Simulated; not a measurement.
# Mg3F12K4, PBE: a self-consistent calculation at fixed positions

Program: an electronic-structure code (development build), plane waves with its own PAW datasets. The cell is a crystal's, with a point defect. It was generated, and needn't be a real material.

## Input

Lengths are in Å, energies in eV and positions fractional. Keys for the starting density, mixing and convergence are left out.

```yaml
crystal:
  lattice:
    - [3.95527138, 3.95527138, 0.0]
    - [-3.95527138, 3.95527138, 0.0]
    - [0.0, 0.0, 7.91054277]
  atoms:
    - { symbol: Mg, position: [0.0, 0.0, 0.5] }
    - { symbol: Mg, position: [0.5, 0.5, 0.0] }
    - { symbol: Mg, position: [0.5, 0.5, 0.5] }
    - { symbol: F, position: [0.258192868, 0.741807132, 0.0], spin: 0.3333 }
    - { symbol: F, position: [0.25, 0.75, 0.5] }
    - { symbol: F, position: [0.741807132, 0.258192868, 0.0], spin: 0.3333 }
    - { symbol: F, position: [0.75, 0.25, 0.5] }
    - { symbol: F, position: [0.258192868, 0.258192868, 0.0], spin: 0.3333 }
    - { symbol: F, position: [0.25, 0.25, 0.5] }
    - { symbol: F, position: [0.741807132, 0.741807132, 0.0], spin: 0.3333 }
    - { symbol: F, position: [0.75, 0.75, 0.5] }
    - { symbol: F, position: [0.0, 0.0, 0.258192868], spin: 0.3333 }
    - { symbol: F, position: [0.0, 0.0, 0.741807132], spin: 0.3333 }
    - { symbol: F, position: [0.5, 0.5, 0.25] }
    - { symbol: F, position: [0.5, 0.5, 0.75] }
    - { symbol: K, position: [0.5, 0.0, 0.25] }
    - { symbol: K, position: [0.5, 0.0, 0.75] }
    - { symbol: K, position: [0.0, 0.5, 0.25] }
    - { symbol: K, position: [0.0, 0.5, 0.75] }
kpoints:
  mp_grid: { grid: [3, 3, 3], shift: [0.5, 0.5, 0.0] }
magnetization:
  spin_polarized: true
scf:
  occupations: { method: fermi_dirac }
hamiltonian:
  pseudopotentials: { kind: paw }
  xc: pbe
basis:
  ecutwfc: 420
```

## Result

- Free energy: -21642.4292 eV per cell, -1139.0752 eV per atom (its zero depends on the PAW datasets)
- Energy extrapolated to zero smearing: -21642.2276 eV per cell
- Valence electrons: 150
- k-points at the start of the run: 6
- Spin: collinear
- Total spin moment of the cell: about 1.9 μB

Electrons near each atom are the smooth valence density's integral over a sphere (radii in Å: Mg 1.40, F 0.96, K 1.40). The spheres may overlap, only waves up to 11 Å⁻¹ are summed, and the values aren't ionic charges. The spin moments are the program's own, from other spheres that don't overlap.

| Atom | Electrons | Spin moment, μB |
|---|---|---|
| Mg 1 | 10.23 | 0.00 |
| Mg 2 | 10.43 | 0.00 |
| Mg 3 | 10.01 | 0.00 |
| F 4 | 6.61 | 0.27 |
| F 5 | 6.75 | 0.03 |
| F 6 | 6.61 | 0.27 |
| F 7 | 6.75 | 0.03 |
| F 8 | 6.61 | 0.27 |
| F 9 | 6.75 | 0.03 |
| F 10 | 6.61 | 0.27 |
| F 11 | 6.75 | 0.03 |
| F 12 | 6.63 | 0.22 |
| F 13 | 6.63 | 0.22 |
| F 14 | 6.75 | 0.04 |
| F 15 | 6.75 | 0.04 |
| K 16 | 7.86 | 0.00 |
| K 17 | 7.86 | 0.00 |
| K 18 | 7.86 | 0.00 |
| K 19 | 7.86 | 0.00 |

Long-wave Fourier components of the smooth valence density, as its integral over the cell times exp(-iG·r), in electrons:

| h k l | d, Å | Re | Im |
|---|---|---|---|
| 0 0 1 | 7.910 | -9.90 | 0.00 |
| 0 1 0 | 5.594 | -9.94 | 0.00 |
| 1 0 0 | 5.594 | -9.94 | 0.00 |
| 0 1 1 | 4.567 | -10.1 | 0.00 |
| 0 1 -1 | 4.567 | -10.1 | 0.00 |
| 1 0 1 | 4.567 | -10.1 | 0.00 |
| 1 0 -1 | 4.567 | -10.1 | 0.00 |
| 0 0 2 | 3.955 | 23.4 | 0.00 |
| 1 1 0 | 3.955 | 23.5 | 0.00 |
| 1 -1 0 | 3.955 | 23.5 | 0.00 |
| 1 1 1 | 3.538 | -7.99 | 0.00 |
| 1 1 -1 | 3.538 | -7.99 | 0.00 |
| 1 -1 1 | 3.538 | -7.99 | 0.00 |
| 1 -1 -1 | 3.538 | -7.99 | 0.00 |

This state isn't known to be the ground state.
